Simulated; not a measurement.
# Sn3O4F3As, r2SCAN: a self-consistent calculation at fixed positions

Program: an electronic-structure code (development build), plane waves with its own PAW datasets. The cell is a known structure type with other elements put in, then strained and with its atoms displaced. It was generated, and needn't be a real material.

## Input

Lengths are in Å, energies in eV and positions fractional. Keys for the starting density, mixing and convergence are left out.

```yaml
crystal:
  lattice:
    - [6.074489, 3.490381, 1.449974]
    - [-6.000462, 3.27948, 1.631201]
    - [-0.145633, -6.857971, 1.733691]
  atoms:
    - { symbol: Sn, position: [0.622775, 0.619094, 0.265861] }
    - { symbol: Sn, position: [0.281059, 0.638145, 0.63502] }
    - { symbol: Sn, position: [0.627504, 0.275533, 0.63296] }
    - { symbol: O, position: [0.189691, 0.185953, 0.984865] }
    - { symbol: O, position: [0.978274, 0.181867, 0.177439] }
    - { symbol: O, position: [0.185062, 0.973869, 0.185596] }
    - { symbol: F, position: [0.370543, 0.494702, 0.825308] }
    - { symbol: F, position: [0.823882, 0.360811, 0.48144] }
    - { symbol: F, position: [0.481454, 0.816766, 0.357741] }
    - { symbol: O, position: [0.650404, 0.651292, 0.650131] }
    - { symbol: As, position: [0.002715, 0.001103, 0.004511] }
kpoints:
  mp_grid: { grid: [4, 4, 4], shift: [0.0, 0.0, 0.0] }
magnetization:
  spin_polarized: false
scf:
  occupations: { method: tetrahedron }
  lower_state_search: "off"
hamiltonian:
  pseudopotentials: { kind: paw }
  xc: r2scan
basis:
  ecutwfc: 500
```

## Result

- Free energy: -27682.2143 eV per cell, -2516.5649 eV per atom (its zero depends on the PAW datasets)
- Valence electrons: 102
- k-points at the start of the run: 36
- Spin: not polarised

Electrons near each atom are the smooth valence density's integral over a sphere (radii in Å: Sn 1.40, O 0.95, F 0.96, As 1.40). The spheres may overlap, only waves up to 11 Å⁻¹ are summed, and the values aren't ionic charges.

| Atom | Electrons |
|---|---|
| Sn 1 | 12.08 |
| Sn 2 | 12.05 |
| Sn 3 | 12.01 |
| O 4 | 6.15 |
| O 5 | 6.02 |
| O 6 | 6.07 |
| F 7 | 6.75 |
| F 8 | 6.73 |
| F 9 | 6.72 |
| O 10 | 5.80 |
| As 11 | 19.21 |

Long-wave Fourier components of the smooth valence density, as its integral over the cell times exp(-iG·r), in electrons:

| h k l | d, Å | Re | Im |
|---|---|---|---|
| 1 -1 0 | 6.033 | 19.6 | 8.00 |
| 1 0 -1 | 6.028 | 19.7 | -7.64 |
| 0 1 -1 | 5.853 | 19.8 | 8.30 |
| 0 0 1 | 4.416 | -3.59 | -0.16 |
| 0 1 0 | 4.365 | -5.18 | 0.82 |
| 1 0 0 | 4.306 | -6.05 | -0.17 |
| 1 -1 -1 | 3.636 | 30.3 | 9.36 |
| 2 -1 -1 | 3.518 | -0.97 | -21.4 |
| 1 -1 1 | 3.495 | 29.3 | -8.62 |
| 1 1 -1 | 3.443 | 28.7 | -7.86 |
| 1 -2 1 | 3.413 | -1.12 | 21.1 |
| 1 1 -2 | 3.411 | -1.90 | 20.9 |
| 1 0 -2 | 3.106 | 19.9 | 3.54 |
| 1 -2 0 | 3.071 | 19.0 | -13.0 |

This state isn't known to be the ground state.
